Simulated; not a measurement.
# Fe2P2, PBE: a self-consistent calculation at fixed positions

Program: an electronic-structure code (development build), plane waves with its own PAW datasets. The cell is a known structure type with other elements put in, at an estimated volume. It was generated, and needn't be a real material.

## Input

Lengths are in Å, energies in eV and positions fractional. Keys for the starting density, mixing and convergence are left out.

```yaml
crystal:
  lattice:
    - [2.46051903, 2.46051903, 0.0]
    - [-2.46051903, 2.46051903, 0.0]
    - [0.0, 0.0, 4.92103805]
  atoms:
    - { symbol: Fe, position: [0.0, 0.0, 0.0], spin: 4.0 }
    - { symbol: Fe, position: [0.5, 0.5, 0.5], spin: -4.0 }
    - { symbol: P, position: [0.0, 0.0, 0.5] }
    - { symbol: P, position: [0.5, 0.5, 0.0] }
kpoints:
  mp_grid: { grid: [5, 5, 4], shift: [0.0, 0.0, 0.0] }
magnetization:
  spin_polarized: true
scf:
  occupations: { method: fermi_dirac }
hamiltonian:
  pseudopotentials: { kind: paw }
  xc: pbe
basis:
  ecutwfc: 420
```

## Result

- Free energy: -10472.0859 eV per cell, -2618.0215 eV per atom (its zero depends on the PAW datasets)
- Energy extrapolated to zero smearing: -10472.0046 eV per cell
- Valence electrons: 42
- k-points at the start of the run: 18
- Spin: collinear
- Total spin moment of the cell: about 0.0 μB

Electrons near each atom are the smooth valence density's integral over a sphere (radii in Å: Fe 1.40, P 1.39). The spheres may overlap, only waves up to 11 Å⁻¹ are summed, and the values aren't ionic charges. The spin moments are the program's own, from other spheres that don't overlap.

| Atom | Electrons | Spin moment, μB |
|---|---|---|
| Fe 1 | 15.58 | 2.44 |
| Fe 2 | 15.58 | -2.44 |
| P 3 | 4.65 | -0.03 |
| P 4 | 4.65 | 0.03 |

Long-wave Fourier components of the smooth valence density, as its integral over the cell times exp(-iG·r), in electrons:

| h k l | d, Å | Re | Im |
|---|---|---|---|
| 0 1 1 | 2.841 | 19.0 | 0.00 |
| 0 1 -1 | 2.841 | 19.0 | 0.00 |
| 1 0 1 | 2.841 | 19.0 | 0.00 |
| 1 0 -1 | 2.841 | 19.0 | 0.00 |
| 1 1 0 | 2.461 | 21.9 | 0.00 |
| 1 -1 0 | 2.461 | 21.9 | 0.00 |
| 0 0 2 | 2.461 | 21.8 | 0.00 |
| 0 2 0 | 1.740 | 14.5 | 0.00 |
| 2 0 0 | 1.740 | 14.5 | 0.00 |
| 1 1 2 | 1.740 | 14.5 | 0.00 |
| 1 1 -2 | 1.740 | 14.5 | 0.00 |
| 1 -1 2 | 1.740 | 14.5 | 0.00 |
| 1 -1 -2 | 1.740 | 14.5 | 0.00 |
| 1 2 1 | 1.484 | 12.2 | 0.00 |

This state isn't known to be the ground state.
